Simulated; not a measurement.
# Zn2As2In, PBE: a self-consistent calculation at fixed positions

Program: an electronic-structure code (development build), plane waves with its own PAW datasets. The cell is a known structure type with other elements put in, then strained and with its atoms displaced. It was generated, and needn't be a real material.

## Input

Lengths are in Å, energies in eV and positions fractional. Keys for the starting density, mixing and convergence are left out.

```yaml
crystal:
  lattice:
    - [2.111703, 3.685474, 0.03544]
    - [-2.106484, 3.68246, 0.031369]
    - [0.006892, 0.0653, 6.913108]
  atoms:
    - { symbol: Zn, position: [0.31446, 0.376069, 0.635561] }
    - { symbol: Zn, position: [0.669235, 0.657602, 0.352491] }
    - { symbol: As, position: [0.331514, 0.301873, 0.269977] }
    - { symbol: As, position: [0.701151, 0.686382, 0.750213] }
    - { symbol: In, position: [0.015648, 0.991265, 0.010974] }
kpoints:
  mp_grid: { grid: [5, 5, 3], shift: [0.0, 0.5, 0.5] }
magnetization:
  spin_polarized: false
scf:
  occupations: { method: fermi_dirac }
  lower_state_search: "off"
hamiltonian:
  pseudopotentials: { kind: paw }
  xc: pbe
basis:
  ecutwfc: 420
```

## Result

- Free energy: -21948.5185 eV per cell, -4389.7037 eV per atom (its zero depends on the PAW datasets)
- Energy extrapolated to zero smearing: -21948.4938 eV per cell
- Valence electrons: 67
- k-points at the start of the run: 38
- Spin: not polarised

Electrons near each atom are the smooth valence density's integral over a sphere (radii in Å: Zn 1.40, As 1.40, In 1.40). The spheres may overlap, only waves up to 11 Å⁻¹ are summed, and the values aren't ionic charges.

| Atom | Electrons |
|---|---|
| Zn 1 | 11.28 |
| Zn 2 | 11.28 |
| As 3 | 14.17 |
| As 4 | 14.09 |
| In 5 | 11.30 |

Long-wave Fourier components of the smooth valence density, as its integral over the cell times exp(-iG·r), in electrons:

| h k l | d, Å | Re | Im |
|---|---|---|---|
| 0 0 1 | 6.912 | -4.16 | -1.18 |
| 1 1 0 | 3.683 | -15.1 | 1.11 |
| 1 0 0 | 3.663 | -8.39 | -0.35 |
| 0 1 0 | 3.658 | -10.9 | 1.40 |
| 0 0 2 | 3.456 | -17.0 | 1.31 |
| 1 1 1 | 3.276 | 15.9 | -2.81 |
| 1 0 1 | 3.251 | 6.32 | 3.31 |
| 0 1 1 | 3.244 | 6.23 | -0.79 |
| 1 1 -1 | 3.226 | 11.1 | -1.33 |
| 0 1 -1 | 3.223 | 24.5 | 3.51 |
| 1 0 -1 | 3.222 | 20.4 | -1.12 |
| 1 1 2 | 2.544 | 32.1 | -2.99 |
| 1 0 2 | 2.527 | 3.13 | -5.08 |
| 0 1 2 | 2.522 | 5.11 | -0.98 |

This state isn't known to be the ground state.
